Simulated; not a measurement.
# F6Cs2Cu, a composed functional: a self-consistent calculation at fixed positions

Program: an electronic-structure code (development build), plane waves with its own PAW datasets. The cell is strained, with displaced atoms. It was generated, and needn't be a real material.

## Input

Lengths are in Å, energies in eV and positions fractional. Keys for the starting density, mixing and convergence are left out.

```yaml
crystal:
  lattice:
    - [-3.196367, 3.175437, 4.488545]
    - [3.194856, -3.231123, 4.526878]
    - [3.196766, 3.231521, -4.527947]
  atoms:
    - { symbol: F, position: [0.231928, 0.18394, 0.016832] }
    - { symbol: F, position: [0.798449, 0.80113, 0.986687] }
    - { symbol: F, position: [0.178667, 0.179868, 0.411414] }
    - { symbol: F, position: [0.217796, 0.800091, 0.999944] }
    - { symbol: F, position: [0.800841, 0.821452, 0.606222] }
    - { symbol: F, position: [0.787538, 0.185629, 0.978941] }
    - { symbol: Cs, position: [0.742816, 0.254028, 0.490013] }
    - { symbol: Cs, position: [0.220472, 0.748917, 0.4706] }
    - { symbol: Cu, position: [0.990192, 0.984978, 0.984424] }
kpoints:
  mp_grid: { grid: [4, 4, 4], shift: [0.0, 0.0, 0.0] }
magnetization:
  spin_polarized: false
scf:
  occupations: { method: fermi_dirac }
  lower_state_search: "off"
hamiltonian:
  pseudopotentials: { kind: paw }
  xc:
    exchange: { pbe: { weight: 1.0, kappa: 1.183, mu: 0.1138 } }
    correlation: pbe
basis:
  ecutwfc: 420
```

## Result

- Free energy: -22504.7966 eV per cell, -2500.5330 eV per atom (its zero depends on the PAW datasets)
- Energy extrapolated to zero smearing: -22504.6894 eV per cell
- Valence electrons: 79
- k-points at the start of the run: 36
- Spin: not polarised

Electrons near each atom are the smooth valence density's integral over a sphere (radii in Å: F 0.96, Cs 1.40, Cu 1.40). The spheres may overlap, only waves up to 11 Å⁻¹ are summed, and the values aren't ionic charges.

| Atom | Electrons |
|---|---|
| F 1 | 6.63 |
| F 2 | 6.71 |
| F 3 | 6.61 |
| F 4 | 6.63 |
| F 5 | 6.70 |
| F 6 | 6.64 |
| Cs 7 | 6.70 |
| Cs 8 | 6.69 |
| Cu 9 | 20.76 |

Long-wave Fourier components of the smooth valence density, as its integral over the cell times exp(-iG·r), in electrons:

| h k l | d, Å | Re | Im |
|---|---|---|---|
| 0 1 -1 | 5.253 | 28.1 | 0.41 |
| 1 0 -1 | 5.215 | 27.2 | -0.89 |
| 0 1 0 | 5.213 | 31.5 | 1.93 |
| 1 0 0 | 5.192 | 28.0 | 1.06 |
| 0 0 1 | 4.525 | 20.5 | 1.55 |
| 1 -1 0 | 4.525 | 20.1 | -2.11 |
| 1 1 -1 | 4.508 | 20.7 | 2.45 |
| 1 1 -2 | 3.208 | 14.1 | -4.28 |
| 0 2 -1 | 3.207 | 15.6 | -0.13 |
| 1 -1 1 | 3.203 | 12.4 | 0.78 |
| 1 -1 -1 | 3.196 | 14.6 | -3.30 |
| 2 0 -1 | 3.180 | 12.6 | 5.85 |
| 1 1 0 | 3.179 | 15.1 | 3.28 |
| 0 1 -2 | 2.738 | 14.5 | -2.12 |

This state isn't known to be the ground state.
